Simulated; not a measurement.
# Gd2Sb4Au4, r2SCAN: a self-consistent calculation at fixed positions

Program: an electronic-structure code (development build), plane waves with its own PAW datasets. The cell is disordered. It was generated, and needn't be a real material.

## Input

Lengths are in Å, energies in eV and positions fractional. Keys for the starting density, mixing and convergence are left out.

```yaml
crystal:
  lattice:
    - [5.837373, -0.590883, 1.37229]
    - [-0.597698, 6.514455, -0.07871]
    - [-0.939774, 0.025849, 6.695819]
  atoms:
    - { symbol: Gd, position: [0.825324, 0.134522, 0.787576] }
    - { symbol: Gd, position: [0.294391, 0.908815, 0.615817] }
    - { symbol: Sb, position: [0.949248, 0.021957, 0.293553] }
    - { symbol: Sb, position: [0.162896, 0.68055, 0.039885] }
    - { symbol: Sb, position: [0.92792, 0.434173, 0.407819] }
    - { symbol: Sb, position: [0.814809, 0.623594, 0.763862] }
    - { symbol: Au, position: [0.340789, 0.431891, 0.622167] }
    - { symbol: Au, position: [0.319569, 0.347455, 0.207798] }
    - { symbol: Au, position: [0.500714, 0.994229, 0.172851] }
    - { symbol: Au, position: [0.700922, 0.650507, 0.168469] }
kpoints:
  mp_grid: { grid: [3, 3, 3], shift: [0.0, 0.5, 0.5] }
magnetization:
  spin_polarized: false
scf:
  occupations: { method: gaussian, width: 0.0712 }
  lower_state_search: standard
hamiltonian:
  pseudopotentials: { kind: paw }
  xc: r2scan
basis:
  ecutwfc: 500
```

## Result

- Free energy: -97327.9900 eV per cell, -9732.7990 eV per atom (its zero depends on the PAW datasets)
- Energy extrapolated to zero smearing: -97327.9806 eV per cell
- Valence electrons: 172
- k-points at the start of the run: 14
- Spin: not polarised

Electrons near each atom are the smooth valence density's integral over a sphere (radii in Å: Gd 1.40, Sb 1.40, Au 1.40). The spheres may overlap, only waves up to 11 Å⁻¹ are summed, and the values aren't ionic charges.

| Atom | Electrons |
|---|---|
| Gd 1 | 15.82 |
| Gd 2 | 15.83 |
| Sb 3 | 13.15 |
| Sb 4 | 13.11 |
| Sb 5 | 13.19 |
| Sb 6 | 13.21 |
| Au 7 | 17.78 |
| Au 8 | 17.91 |
| Au 9 | 17.90 |
| Au 10 | 17.97 |

Long-wave Fourier components of the smooth valence density, as its integral over the cell times exp(-iG·r), in electrons:

| h k l | d, Å | Re | Im |
|---|---|---|---|
| 0 0 1 | 6.732 | -0.21 | -19.0 |
| 0 1 0 | 6.423 | -8.79 | 4.17 |
| 1 0 0 | 5.891 | 0.30 | -3.83 |
| 1 -1 0 | 4.822 | 3.50 | 3.10 |
| 0 1 1 | 4.699 | 3.27 | 12.2 |
| 1 0 1 | 4.653 | -8.06 | 20.3 |
| 0 1 -1 | 4.596 | 5.27 | 17.7 |
| 1 0 -1 | 4.242 | -4.79 | 2.93 |
| 1 -1 1 | 4.036 | -0.81 | -13.0 |
| 1 1 0 | 3.981 | -12.1 | 4.29 |
| 1 -1 -1 | 3.814 | -4.24 | 11.2 |
| 1 1 1 | 3.548 | -5.51 | 34.3 |
| 0 0 2 | 3.366 | -38.9 | -36.2 |
| 1 1 -1 | 3.317 | -5.88 | -11.9 |

This state isn't known to be the ground state.
